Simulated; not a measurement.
# TbPd3, PBE: a self-consistent calculation at fixed positions

Program: an electronic-structure code (development build), plane waves with its own PAW datasets. The cell is strained, with displaced atoms. It was generated, and needn't be a real material.

## Input

Lengths are in Å, energies in eV and positions fractional. Keys for the starting density, mixing and convergence are left out.

```yaml
crystal:
  lattice:
    - [4.023897, -0.028227, -0.001244]
    - [-0.028227, 4.046713, 0.022969]
    - [-0.001244, 0.022969, 3.907602]
  atoms:
    - { symbol: Tb, position: [0.013305, 0.049272, 0.992578] }
    - { symbol: Pd, position: [0.10839, 0.472928, 0.51162] }
    - { symbol: Pd, position: [0.488165, 0.984644, 0.455134] }
    - { symbol: Pd, position: [0.457981, 0.522296, 0.021799] }
kpoints:
  mp_grid: { grid: [5, 5, 5], shift: [0.0, 0.5, 0.5] }
magnetization:
  spin_polarized: true
scf:
  occupations: { method: methfessel_paxton, width: 0.0989 }
hamiltonian:
  pseudopotentials: { kind: paw }
  xc: pbe
basis:
  ecutwfc: 420
```

## Result

- Free energy: -30863.2022 eV per cell, -7715.8006 eV per atom (its zero depends on the PAW datasets)
- Energy extrapolated to zero smearing: -30863.2016 eV per cell
- Valence electrons: 73
- k-points at the start of the run: 63
- Spin: collinear
- Total spin moment of the cell: about 6.1 μB

Electrons near each atom are the smooth valence density's integral over a sphere (radii in Å: Tb 1.40, Pd 1.40). The spheres may overlap, only waves up to 11 Å⁻¹ are summed, and the values aren't ionic charges. The spin moments are the program's own, from other spheres that don't overlap.

| Atom | Electrons | Spin moment, μB |
|---|---|---|
| Tb 1 | 17.15 | 5.91 |
| Pd 2 | 17.79 | 0.04 |
| Pd 3 | 17.62 | 0.03 |
| Pd 4 | 17.73 | 0.04 |

Long-wave Fourier components of the smooth valence density, as its integral over the cell times exp(-iG·r), in electrons:

| h k l | d, Å | Re | Im |
|---|---|---|---|
| 0 1 0 | 4.046 | -0.44 | -3.37 |
| 1 0 0 | 4.024 | -2.70 | -14.7 |
| 0 0 1 | 3.907 | 0.36 | -4.08 |
| 1 -1 0 | 2.873 | 2.54 | 15.6 |
| 1 1 0 | 2.833 | 0.51 | 0.65 |
| 0 1 1 | 2.827 | 0.67 | -2.86 |
| 1 0 -1 | 2.804 | 2.40 | -1.75 |
| 1 0 1 | 2.802 | 2.26 | 9.54 |
| 0 1 -1 | 2.795 | -0.93 | 0.95 |
| 1 -1 -1 | 2.324 | 31.8 | -2.77 |
| 1 -1 1 | 2.305 | 31.3 | -0.03 |
| 1 1 1 | 2.302 | 32.9 | -4.12 |
| 1 1 -1 | 2.285 | 33.5 | -6.20 |
| 0 2 0 | 2.023 | 28.0 | -2.55 |

This state isn't known to be the ground state. An open f shell has many self-consistent states, and a run often ends in a higher one.
